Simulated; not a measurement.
# ISc2, PBE: a self-consistent calculation at fixed positions

Program: an electronic-structure code (development build), plane waves with its own PAW datasets. The cell is a known structure type with other elements put in, then strained and with its atoms displaced. It was generated, and needn't be a real material.

## Input

Lengths are in Å, energies in eV and positions fractional. Keys for the starting density, mixing and convergence are left out.

```yaml
crystal:
  lattice:
    - [-2.645017, 2.53005, 3.150406]
    - [2.368172, -2.652124, 3.024251]
    - [2.713292, 2.720399, -3.249909]
  atoms:
    - { symbol: I, position: [0.006664, 0.004714, 0.006807] }
    - { symbol: Sc, position: [0.744942, 0.237953, 0.494171] }
    - { symbol: Sc, position: [0.274285, 0.756065, 0.52744] }
kpoints:
  mp_grid: { grid: [5, 5, 5], shift: [0.5, 0.5, 0.0] }
magnetization:
  spin_polarized: false
scf:
  occupations: { method: fermi_dirac }
  lower_state_search: "off"
hamiltonian:
  pseudopotentials: { kind: paw }
  xc: pbe
basis:
  ecutwfc: 420
```

## Result

- Free energy: -11784.0488 eV per cell, -3928.0163 eV per atom (its zero depends on the PAW datasets)
- Energy extrapolated to zero smearing: -11783.9811 eV per cell
- Valence electrons: 39
- k-points at the start of the run: 63
- Spin: not polarised

Electrons near each atom are the smooth valence density's integral over a sphere (radii in Å: I 1.40, Sc 1.40). The spheres may overlap, only waves up to 11 Å⁻¹ are summed, and the values aren't ionic charges.

| Atom | Electrons |
|---|---|
| I 1 | 15.20 |
| Sc 2 | 9.55 |
| Sc 3 | 9.56 |

Long-wave Fourier components of the smooth valence density, as its integral over the cell times exp(-iG·r), in electrons:

| h k l | d, Å | Re | Im |
|---|---|---|---|
| 1 0 -1 | 4.092 | 12.2 | 0.01 |
| 0 1 -1 | 4.067 | 13.1 | 0.22 |
| 1 0 0 | 3.921 | 10.6 | -0.42 |
| 0 1 0 | 3.751 | 12.6 | -0.34 |
| 0 0 1 | 3.688 | -2.97 | 0.50 |
| 1 -1 0 | 3.601 | -2.94 | 1.02 |
| 1 1 -1 | 3.077 | -2.34 | -0.64 |
| 1 -1 1 | 2.623 | 20.0 | -2.14 |
| 1 -1 -1 | 2.533 | 19.5 | 0.14 |
| 1 1 -2 | 2.475 | 18.8 | 1.11 |
| 2 0 -1 | 2.384 | 18.1 | -0.86 |
| 0 2 -1 | 2.297 | 17.4 | 0.90 |
| 1 1 0 | 2.264 | 17.0 | -0.94 |
| 0 1 -2 | 2.254 | 6.06 | 0.21 |

This state isn't known to be the ground state.
